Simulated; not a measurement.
# H2Cl2Ca2, PBE: a self-consistent calculation at fixed positions

Program: an electronic-structure code (development build), plane waves with its own PAW datasets. The cell is a known structure type with other elements put in, then strained and with its atoms displaced. It was generated, and needn't be a real material.

## Input

Lengths are in Å, energies in eV and positions fractional. Keys for the starting density, mixing and convergence are left out.

```yaml
crystal:
  lattice:
    - [1.8913, 3.223712, 0.007205]
    - [-1.903791, 3.230924, 0.071943]
    - [-2.057989, 1.191156, 9.518544]
  atoms:
    - { symbol: H, position: [0.197518, 0.60755, 0.589646] }
    - { symbol: H, position: [0.80761, 0.380052, 0.409848] }
    - { symbol: Cl, position: [0.394438, 0.216735, 0.16958] }
    - { symbol: Cl, position: [0.627198, 0.765698, 0.831872] }
    - { symbol: Ca, position: [0.116985, 0.749953, 0.354657] }
    - { symbol: Ca, position: [0.895409, 0.232474, 0.660767] }
kpoints:
  mp_grid: { grid: [6, 6, 2], shift: [0.5, 0.5, 0.5] }
magnetization:
  spin_polarized: false
scf:
  occupations: { method: fermi_dirac }
  lower_state_search: "off"
hamiltonian:
  pseudopotentials: { kind: paw }
  xc: pbe
basis:
  ecutwfc: 420
```

## Result

- Free energy: -5832.6518 eV per cell, -972.1086 eV per atom (its zero depends on the PAW datasets)
- Energy extrapolated to zero smearing: -5832.6518 eV per cell
- Valence electrons: 36
- k-points at the start of the run: 36
- Spin: not polarised

Electrons near each atom are the smooth valence density's integral over a sphere (radii in Å: H 0.66, Cl 1.28, Ca 1.40). The spheres may overlap, only waves up to 11 Å⁻¹ are summed, and the values aren't ionic charges.

| Atom | Electrons |
|---|---|
| H 1 | 0.69 |
| H 2 | 0.69 |
| Cl 3 | 6.22 |
| Cl 4 | 6.24 |
| Ca 5 | 8.51 |
| Ca 6 | 8.52 |

Long-wave Fourier components of the smooth valence density, as its integral over the cell times exp(-iG·r), in electrons:

| h k l | d, Å | Re | Im |
|---|---|---|---|
| 0 0 1 | 9.467 | -5.65 | 0.45 |
| 0 0 2 | 4.733 | -10.1 | 0.52 |
| 0 1 1 | 3.269 | 3.81 | -0.23 |
| 1 0 0 | 3.238 | 3.98 | 0.03 |
| 1 1 0 | 3.197 | 2.77 | 0.23 |
| 1 0 -1 | 3.194 | 1.33 | -0.08 |
| 1 1 1 | 3.163 | 2.38 | -0.14 |
| 0 1 0 | 3.163 | 0.51 | 0.05 |
| 0 0 3 | 3.156 | 3.89 | -1.56 |
| 0 1 2 | 3.022 | -17.0 | 0.16 |
| 1 0 1 | 2.948 | -16.9 | 1.40 |
| 1 1 -1 | 2.911 | -16.9 | -0.64 |
| 1 0 -2 | 2.852 | -1.40 | -0.95 |
| 1 1 2 | 2.835 | -2.07 | 0.70 |

This state isn't known to be the ground state.
